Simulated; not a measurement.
# Ge3Zn2Li3Co, PBE: a self-consistent calculation at fixed positions

Program: an electronic-structure code (development build), plane waves with its own PAW datasets. The cell is a crystal's, with a point defect. It was generated, and needn't be a real material.

## Input

Lengths are in Å, energies in eV and positions fractional. Keys for the starting density, mixing and convergence are left out.

```yaml
crystal:
  lattice:
    - [2.216712, 3.698888, 0.011926]
    - [-2.237159, 3.710693, 0.027628]
    - [-0.034379, 0.05, 9.186287]
  atoms:
    - { symbol: Ge, position: [0.069653, 0.910874, 0.995551] }
    - { symbol: Zn, position: [0.984691, 0.020588, 0.296912] }
    - { symbol: Zn, position: [0.972743, 0.990834, 0.719994] }
    - { symbol: Li, position: [0.277671, 0.341134, 0.487144] }
    - { symbol: Co, position: [0.633406, 0.718995, 0.997329] }
    - { symbol: Li, position: [0.305027, 0.316177, 0.150434] }
    - { symbol: Li, position: [0.266787, 0.335503, 0.849015] }
    - { symbol: Ge, position: [0.722457, 0.577034, 0.389349] }
    - { symbol: Ge, position: [0.691712, 0.706377, 0.624833] }
kpoints:
  mp_grid: { grid: [5, 5, 2], shift: [0.5, 0.5, 0.0] }
magnetization:
  spin_polarized: false
scf:
  occupations: { method: fermi_dirac }
  lower_state_search: "off"
hamiltonian:
  pseudopotentials: { kind: paw }
  xc: pbe
basis:
  ecutwfc: 420
```

## Result

- Free energy: -25262.2139 eV per cell, -2806.9127 eV per atom (its zero depends on the PAW datasets)
- Energy extrapolated to zero smearing: -25262.1261 eV per cell
- Valence electrons: 92
- k-points at the start of the run: 26
- Spin: not polarised

Electrons near each atom are the smooth valence density's integral over a sphere (radii in Å: Ge 1.40, Zn 1.40, Li 1.40, Co 1.39). The spheres may overlap, only waves up to 11 Å⁻¹ are summed, and the values aren't ionic charges.

| Atom | Electrons |
|---|---|
| Ge 1 | 13.18 |
| Zn 2 | 11.21 |
| Zn 3 | 11.30 |
| Li 4 | 2.89 |
| Co 5 | 16.55 |
| Li 6 | 2.70 |
| Li 7 | 2.77 |
| Ge 8 | 13.17 |
| Ge 9 | 13.10 |

Long-wave Fourier components of the smooth valence density, as its integral over the cell times exp(-iG·r), in electrons:

| h k l | d, Å | Re | Im |
|---|---|---|---|
| 0 0 1 | 9.186 | 5.09 | 1.60 |
| 0 0 2 | 4.593 | 11.7 | 3.24 |
| 0 1 0 | 3.826 | 9.67 | 29.0 |
| 1 0 0 | 3.808 | 12.1 | 23.1 |
| 1 1 0 | 3.705 | 4.11 | -20.6 |
| 0 1 1 | 3.547 | 4.95 | 12.2 |
| 1 0 -1 | 3.519 | 1.03 | -9.36 |
| 0 1 -1 | 3.517 | 17.5 | 3.40 |
| 1 0 1 | 3.517 | -1.17 | -11.0 |
| 1 1 1 | 3.449 | 2.13 | -1.31 |
| 1 1 -1 | 3.423 | 9.86 | 6.10 |
| 0 0 3 | 3.062 | 40.0 | -2.40 |
| 0 1 2 | 2.957 | -5.78 | 13.9 |
| 1 0 -2 | 2.933 | -14.6 | 0.27 |

This state isn't known to be the ground state.
